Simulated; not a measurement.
# B6K2H6, r2SCAN: a self-consistent calculation at fixed positions

Program: an electronic-structure code (development build), plane waves with its own PAW datasets. The cell is disordered. It was generated, and needn't be a real material.

## Input

Lengths are in Å, energies in eV and positions fractional. Keys for the starting density, mixing and convergence are left out.

```yaml
crystal:
  lattice:
    - [5.628845, -1.01052, 1.449481]
    - [-0.31776, 5.919688, 0.454228]
    - [0.130899, -0.235804, 5.910081]
  atoms:
    - { symbol: B, position: [0.032268, 0.258271, 0.23231] }
    - { symbol: B, position: [0.5855, 0.025335, 0.954368] }
    - { symbol: B, position: [0.584655, 0.394536, 0.994416] }
    - { symbol: B, position: [0.378526, 0.134047, 0.282772] }
    - { symbol: B, position: [0.08854, 0.845344, 0.344258] }
    - { symbol: B, position: [0.558692, 0.031581, 0.591298] }
    - { symbol: K, position: [0.044859, 0.771038, 0.859644] }
    - { symbol: K, position: [0.59401, 0.542632, 0.493249] }
    - { symbol: H, position: [0.13099, 0.459555, 0.492308] }
    - { symbol: H, position: [0.925756, 0.294472, 0.642042] }
    - { symbol: H, position: [0.827021, 0.985322, 0.370727] }
    - { symbol: H, position: [0.401415, 0.596268, 0.948909] }
    - { symbol: H, position: [0.406096, 0.832975, 0.246005] }
    - { symbol: H, position: [0.570207, 0.72812, 0.056919] }
kpoints:
  mp_grid: { grid: [3, 3, 3], shift: [0.0, 0.0, 0.5] }
magnetization:
  spin_polarized: false
scf:
  occupations: { method: fermi_dirac }
  lower_state_search: "off"
hamiltonian:
  pseudopotentials: { kind: paw }
  xc: r2scan
basis:
  ecutwfc: 500
```

## Result

- Free energy: -4098.0453 eV per cell, -292.7175 eV per atom (its zero depends on the PAW datasets)
- Energy extrapolated to zero smearing: -4097.9755 eV per cell
- Valence electrons: 42
- k-points at the start of the run: 14
- Spin: not polarised

Electrons near each atom are the smooth valence density's integral over a sphere (radii in Å: B 1.15, K 1.40, H 0.66). The spheres may overlap, only waves up to 11 Å⁻¹ are summed, and the values aren't ionic charges.

| Atom | Electrons |
|---|---|
| B 1 | 1.99 |
| B 2 | 2.20 |
| B 3 | 2.17 |
| B 4 | 2.32 |
| B 5 | 2.20 |
| B 6 | 2.10 |
| K 7 | 7.86 |
| K 8 | 7.89 |
| H 9 | 0.50 |
| H 10 | 0.47 |
| H 11 | 0.55 |
| H 12 | 0.55 |
| H 13 | 0.53 |
| H 14 | 0.53 |

Long-wave Fourier components of the smooth valence density, as its integral over the cell times exp(-iG·r), in electrons:

| h k l | d, Å | Re | Im |
|---|---|---|---|
| 0 1 0 | 5.795 | -1.31 | 5.92 |
| 0 0 1 | 5.664 | -1.88 | -0.13 |
| 1 0 0 | 5.535 | -3.07 | 1.90 |
| 1 0 1 | 4.687 | 2.90 | -0.29 |
| 1 -1 0 | 4.534 | 2.11 | -7.89 |
| 0 1 1 | 4.261 | -0.95 | 1.27 |
| 0 1 -1 | 3.868 | 8.71 | 2.89 |
| 1 -1 1 | 3.852 | -1.81 | -4.38 |
| 1 1 0 | 3.623 | 4.80 | 1.29 |
| 1 0 -1 | 3.490 | 5.35 | -5.06 |
| 1 1 1 | 3.467 | -5.90 | 7.95 |
| 1 -1 -1 | 3.293 | -7.23 | 0.83 |
| 0 2 0 | 2.897 | 0.30 | -0.35 |
| 1 0 2 | 2.878 | -5.71 | 9.80 |

This state isn't known to be the ground state.
